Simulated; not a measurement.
# MnNbH4, PBE: a self-consistent calculation at fixed positions

Program: an electronic-structure code (development build), plane waves with its own PAW datasets. The cell is a crystal's, with a point defect. It was generated, and needn't be a real material.

## Input

Lengths are in Å, energies in eV and positions fractional. Keys for the starting density, mixing and convergence are left out.

```yaml
crystal:
  lattice:
    - [-2.261629, -0.004834, 2.216737]
    - [2.394957, -0.015435, 2.350066]
    - [-0.0106, 4.619032, -0.020269]
  atoms:
    - { symbol: Mn, position: [0.001628, 0.028825, 0.003413], spin: 4.5, spin_axis: [0.2385, 0.18061, -0.9542] }
    - { symbol: Nb, position: [0.461109, 0.489461, 0.514555], spin: 1, spin_axis: [-0.96091, -0.26674, -0.07414] }
    - { symbol: H, position: [0.006342, 0.512258, 0.250352] }
    - { symbol: H, position: [0.477084, 0.967428, 0.750228] }
    - { symbol: H, position: [0.996135, 0.500861, 0.760132] }
    - { symbol: H, position: [0.497506, 0.993412, 0.234638] }
kpoints:
  mp_grid: { grid: [6, 5, 4], shift: [0.5, 0.0, 0.5] }
magnetization:
  noncollinear: true
  spin_orbit: false
scf:
  occupations: { method: gaussian, width: 0.0166 }
hamiltonian:
  pseudopotentials: { kind: paw }
  xc: pbe
total_charge: 1
basis:
  ecutwfc: 420
```

## Result

- Free energy: -8526.1616 eV per cell, -1421.0269 eV per atom (its zero depends on the PAW datasets)
- Energy extrapolated to zero smearing: -8526.1614 eV per cell
- Valence electrons: 31
- k-points at the start of the run: 60
- Spin: spinor wavefunctions
- Total spin moment of the cell: about (0.9, 0.7, -3.5) μB

Electrons near each atom are the smooth valence density's integral over a sphere (radii in Å: Mn 1.40, Nb 1.40, H 0.66). The spheres may overlap, only waves up to 11 Å⁻¹ are summed, and the values aren't ionic charges. The spin moments are the program's own, under a smooth weight round each atom that overlaps its neighbours', so an atom can show some of a neighbour's spin and they needn't add up to the total.

| Atom | Electrons | Spin moment (x, y, z), μB |
|---|---|---|
| Mn 1 | 13.99 | 0.86, 0.64, -3.33 |
| Nb 2 | 11.03 | -0.02, -0.01, 0.07 |
| H 3 | 0.68 | 0.06, 0.05, -0.24 |
| H 4 | 0.68 | 0.07, 0.06, -0.29 |
| H 5 | 0.70 | 0.07, 0.05, -0.25 |
| H 6 | 0.66 | 0.10, 0.07, -0.36 |

Long-wave Fourier components of the smooth valence density, as its integral over the cell times exp(-iG·r), in electrons:

| h k l | d, Å | Re | Im |
|---|---|---|---|
| 0 0 1 | 4.619 | 3.16 | 0.61 |
| 0 1 0 | 3.355 | 3.29 | -2.25 |
| 1 0 0 | 3.166 | 3.83 | -1.99 |
| 0 1 -1 | 2.727 | 15.5 | -0.61 |
| 0 1 1 | 2.702 | 15.2 | -2.11 |
| 1 0 -1 | 2.615 | 14.6 | 1.95 |
| 1 0 1 | 2.608 | 14.9 | 0.55 |
| 1 -1 0 | 2.325 | 11.0 | 2.35 |
| 0 0 2 | 2.309 | 11.1 | -1.28 |
| 1 1 0 | 2.280 | 10.7 | -0.35 |
| 1 -1 1 | 2.080 | 3.70 | 0.81 |
| 1 -1 -1 | 2.074 | 3.82 | 0.46 |
| 1 1 -1 | 2.052 | 3.76 | -2.85 |
| 1 1 1 | 2.038 | 3.90 | -2.45 |

This state isn't known to be the ground state.
